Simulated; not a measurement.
# Cr4O6, a composed functional: a self-consistent calculation at fixed positions

Program: an electronic-structure code (development build), plane waves with its own PAW datasets. The cell is strained, with displaced atoms. It was generated, and needn't be a real material.

## Input

Lengths are in Å, energies in eV and positions fractional. Keys for the starting density, mixing and convergence are left out.

```yaml
crystal:
  lattice:
    - [5.3745113, -0.02249078, -0.05102526]
    - [3.06426573, 4.32708692, 0.00947575]
    - [3.03705179, 1.60512545, 4.02299013]
  atoms:
    - { symbol: Cr, position: [0.0947743, 0.10753313, 0.09162344] }
    - { symbol: Cr, position: [0.41077658, 0.3874645, 0.40598808] }
    - { symbol: Cr, position: [0.90681762, 0.89204481, 0.89722611] }
    - { symbol: Cr, position: [0.60331746, 0.59474553, 0.60557457] }
    - { symbol: O, position: [0.70355064, 0.81704346, 0.23942487] }
    - { symbol: O, position: [0.24477282, 0.70317153, 0.80092173] }
    - { symbol: O, position: [0.81563361, 0.2380171, 0.70327282] }
    - { symbol: O, position: [0.29969887, 0.1974636, 0.760653] }
    - { symbol: O, position: [0.74771416, 0.27711439, 0.21728916] }
    - { symbol: O, position: [0.19044477, 0.76803223, 0.29604803] }
kpoints:
  mp_grid: { grid: [3, 3, 3], shift: [0, 0, 0] }
magnetization:
  spin_polarized: false
scf:
  occupations: { method: fermi_dirac }
hamiltonian:
  pseudopotentials: { kind: paw }
  xc:
    exchange: pbe
    correlation: pbe
    exx: { coeff: 0.34, omega: 0.157 }
basis:
  ecutwfc: 420
```

## Result

The hybrid ran on the mesh above. Its free energy and density were then corrected to a 5×5×5 mesh, by adding the change that a PBE run showed between the two meshes.

- Free energy: -16874.2406 eV per cell, -1687.4241 eV per atom (its zero depends on the PAW datasets)
- Valence electrons: 92
- k-points at the start of the run: 14
- Spin: not polarised

Electrons near each atom are the smooth valence density's integral over a sphere (radii in Å: Cr 1.40, O 0.95). The spheres may overlap, only waves up to 11 Å⁻¹ are summed, and the values aren't ionic charges.

| Atom | Electrons |
|---|---|
| Cr 1 | 19.74 |
| Cr 2 | 18.54 |
| Cr 3 | 19.59 |
| Cr 4 | 18.18 |
| O 5 | 6.54 |
| O 6 | 6.61 |
| O 7 | 6.67 |
| O 8 | 6.79 |
| O 9 | 6.73 |
| O 10 | 6.53 |

Long-wave Fourier components of the smooth valence density, as its integral over the cell times exp(-iG·r), in electrons:

| h k l | d, Å | Re | Im |
|---|---|---|---|
| 1 1 1 | 4.502 | 0.38 | -0.38 |
| 1 0 0 | 4.124 | 1.16 | 0.65 |
| 0 0 1 | 4.037 | 0.58 | 1.05 |
| 0 1 0 | 4.016 | 2.03 | -1.27 |
| 1 1 0 | 3.614 | 21.9 | 1.01 |
| 0 1 1 | 3.613 | 20.5 | -0.33 |
| 1 0 1 | 3.573 | 23.3 | -0.65 |
| 2 1 1 | 2.676 | -34.2 | 2.01 |
| 1 2 1 | 2.632 | -35.3 | -1.24 |
| 1 1 2 | 2.628 | -34.5 | 0.07 |
| 1 0 -1 | 2.485 | 24.1 | -1.48 |
| 1 -1 0 | 2.462 | 24.4 | -1.28 |
| 0 1 -1 | 2.425 | 24.7 | 2.27 |
| 2 2 1 | 2.292 | 0.17 | -0.83 |

This state isn't known to be the ground state.
